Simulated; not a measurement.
# Ru2O4, HSE06: a self-consistent calculation at fixed positions

Program: an electronic-structure code (development build), plane waves with its own PAW datasets. The cell is strained, with displaced atoms. It was generated, and needn't be a real material.

## Input

Lengths are in Å, energies in eV and positions fractional. Keys for the starting density, mixing and convergence are left out.

```yaml
crystal:
  lattice:
    - [4.401467, -0.022666, -0.018248]
    - [-0.022404, 4.339629, 0.014104]
    - [-0.012582, 0.009838, 3.007322]
  atoms:
    - { symbol: Ru, position: [0.011503, 0.011345, 0.999596], spin: 2.0 }
    - { symbol: Ru, position: [0.495774, 0.503121, 0.504462], spin: 2.0 }
    - { symbol: O, position: [0.315256, 0.30436, 0.014491] }
    - { symbol: O, position: [0.687129, 0.699507, 0.998737] }
    - { symbol: O, position: [0.811844, 0.19731, 0.49954] }
    - { symbol: O, position: [0.18698, 0.80088, 0.505137] }
kpoints:
  mp_grid: { grid: [4, 4, 6], shift: [0, 0, 0] }
magnetization:
  spin_polarized: true
scf:
  occupations: { method: gaussian, width: 0.0296 }
hamiltonian:
  pseudopotentials: { kind: paw }
  xc: hse06
basis:
  ecutwfc: 420
```

## Result

- Free energy: -14025.2339 eV per cell, -2337.5390 eV per atom (its zero depends on the PAW datasets)
- Energy extrapolated to zero smearing: -14025.2339 eV per cell
- Valence electrons: 56
- k-points at the start of the run: 52
- Spin: collinear
- Total spin moment of the cell: about 0.0 μB

Electrons near each atom are the smooth valence density's integral over a sphere (radii in Å: Ru 1.40, O 0.95). The spheres may overlap, only waves up to 11 Å⁻¹ are summed, and the values aren't ionic charges. The spin moments are the program's own, from other spheres that don't overlap.

| Atom | Electrons | Spin moment, μB |
|---|---|---|
| Ru 1 | 16.32 | 0.95 |
| Ru 2 | 16.35 | -0.98 |
| O 3 | 5.96 | 0.01 |
| O 4 | 5.88 | -0.04 |
| O 5 | 5.89 | 0.03 |
| O 6 | 5.91 | 0.01 |

Long-wave Fourier components of the smooth valence density, as the integral over the cell of the density times exp(-iG·r), in electrons:

| h k l | d, Å | Re | Im |
|---|---|---|---|
| 1 0 0 | 4.401 | -0.12 | -1.13 |
| 0 1 0 | 4.339 | -0.07 | -0.55 |
| 1 -1 0 | 3.106 | 21.6 | 0.51 |
| 1 1 0 | 3.074 | 21.4 | -1.12 |
| 0 0 1 | 3.007 | -0.02 | 0.05 |
| 1 0 -1 | 2.493 | 9.87 | -0.30 |
| 0 1 1 | 2.479 | 10.1 | -0.73 |
| 1 0 1 | 2.473 | 9.33 | -0.35 |
| 0 1 -1 | 2.464 | 11.0 | -0.61 |
| 2 0 0 | 2.201 | 3.77 | -0.57 |
| 1 -1 -1 | 2.172 | 11.6 | -0.14 |
| 0 2 0 | 2.170 | 2.42 | -1.12 |
| 1 1 -1 | 2.151 | -11.8 | -1.47 |
| 1 -1 1 | 2.149 | 11.6 | -0.45 |

This state isn't known to be the ground state.
